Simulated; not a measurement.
# PS, PBE: a self-consistent calculation at fixed positions

Program: an electronic-structure code (development build), plane waves with its own PAW datasets. The system is an isolated atom, molecule or cluster in a periodic box.

## Input

Lengths are in Å, energies in eV and positions fractional. Keys for the starting density, mixing and convergence are left out.

```yaml
crystal:
  lattice:
    - [13.707365, 0.0, 0.0]
    - [0.0, 11.04304, 0.0]
    - [0.0, 0.0, 11.250878]
  atoms:
    - { symbol: P, position: [0.800295, 0.415017, 0.779869] }
    - { symbol: S, position: [0.651053, 0.360681, 0.685164] }
kpoints:
  mp_grid: { grid: [1, 1, 1], shift: [0.0, 0.0, 0.0] }
magnetization:
  spin_polarized: false
scf:
  occupations: { method: gaussian, width: 0.1329 }
  lower_state_search: "off"
hamiltonian:
  pseudopotentials: { kind: paw }
  xc: pbe
basis:
  ecutwfc: 420
```

## Result

- Free energy: -1654.2738 eV per cell, -827.1369 eV per atom (its zero depends on the PAW datasets)
- Energy extrapolated to zero smearing: -1654.2141 eV per cell
- Valence electrons: 11
- k-points at the start of the run: 1
- Spin: not polarised

Electrons near each atom are the smooth valence density's integral over a sphere (radii in Å: P 1.39, S 1.32). The spheres may overlap, only waves up to 11 Å⁻¹ are summed, and the values aren't ionic charges.

| Atom | Electrons |
|---|---|
| P 1 | 3.81 |
| S 2 | 4.90 |

Long-wave Fourier components of the smooth valence density, as its integral over the cell times exp(-iG·r), in electrons:

| h k l | d, Å | Re | Im |
|---|---|---|---|
| 1 0 0 | 13.707 | -1.98 | 9.19 |
| 0 0 1 | 11.251 | -1.43 | 9.70 |
| 0 1 0 | 11.043 | -7.53 | -6.67 |
| 1 0 1 | 8.697 | -6.65 | -2.67 |
| 1 0 -1 | 8.697 | 9.58 | 0.61 |
| 1 1 0 | 8.600 | 6.42 | -4.59 |
| 1 -1 0 | 8.600 | -4.57 | -8.10 |
| 0 1 1 | 7.881 | 6.55 | -5.44 |
| 0 1 -1 | 7.881 | -5.15 | 7.87 |
| 2 0 0 | 6.854 | -4.93 | -2.57 |
| 1 1 1 | 6.832 | 2.31 | 5.06 |
| 1 1 -1 | 6.832 | -5.99 | -6.09 |
| 1 -1 1 | 6.832 | 7.09 | -2.63 |
| 1 -1 -1 | 6.832 | -7.13 | 5.55 |

This state isn't known to be the ground state.
